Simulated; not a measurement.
# LaS, PBE: a self-consistent calculation at fixed positions

Program: an electronic-structure code (development build), plane waves with its own PAW datasets. The cell is a known structure type with other elements put in, then strained and with its atoms displaced. It was generated, and needn't be a real material.

## Input

Lengths are in Å, energies in eV and positions fractional. Keys for the starting density, mixing and convergence are left out.

```yaml
crystal:
  lattice:
    - [-0.001041, 2.908382, 2.915933]
    - [2.910477, 0.006819, 2.908073]
    - [2.899354, 2.889399, 0.017942]
  atoms:
    - { symbol: La, position: [0.960948, 0.072062, 0.006501] }
    - { symbol: S, position: [0.519767, 0.445749, 0.534335] }
kpoints:
  mp_grid: { grid: [5, 5, 5], shift: [0.0, 0.5, 0.0] }
magnetization:
  spin_polarized: false
scf:
  occupations: { method: fermi_dirac }
  lower_state_search: "off"
hamiltonian:
  pseudopotentials: { kind: paw }
  xc: pbe
basis:
  ecutwfc: 420
```

## Result

- Free energy: -7155.9127 eV per cell, -3577.9563 eV per atom (its zero depends on the PAW datasets)
- Energy extrapolated to zero smearing: -7155.9014 eV per cell
- Valence electrons: 17
- k-points at the start of the run: 63
- Spin: not polarised

Electrons near each atom are the smooth valence density's integral over a sphere (radii in Å: La 1.40, S 1.32). The spheres may overlap, only waves up to 11 Å⁻¹ are summed, and the values aren't ionic charges.

| Atom | Electrons |
|---|---|
| La 1 | 8.35 |
| S 2 | 5.54 |

Long-wave Fourier components of the smooth valence density, as its integral over the cell times exp(-iG·r), in electrons:

| h k l | d, Å | Re | Im |
|---|---|---|---|
| 1 0 0 | 3.361 | 1.50 | 1.58 |
| 1 1 1 | 3.359 | 1.46 | -1.20 |
| 0 1 0 | 3.349 | 1.33 | -3.19 |
| 0 0 1 | 3.332 | 1.66 | 0.49 |
| 0 1 1 | 2.905 | 5.85 | -1.47 |
| 1 1 0 | 2.903 | 6.18 | -0.23 |
| 1 0 1 | 2.895 | 6.06 | -0.08 |
| 2 1 1 | 2.059 | 2.49 | -0.12 |
| 1 2 1 | 2.057 | 2.08 | -0.68 |
| 1 -1 0 | 2.055 | 2.02 | 0.56 |
| 1 0 -1 | 2.050 | 2.38 | 0.51 |
| 1 1 2 | 2.047 | 2.33 | -0.62 |
| 0 1 -1 | 2.041 | 2.16 | -0.11 |
| 2 2 1 | 1.756 | 0.37 | -0.40 |

This state isn't known to be the ground state.
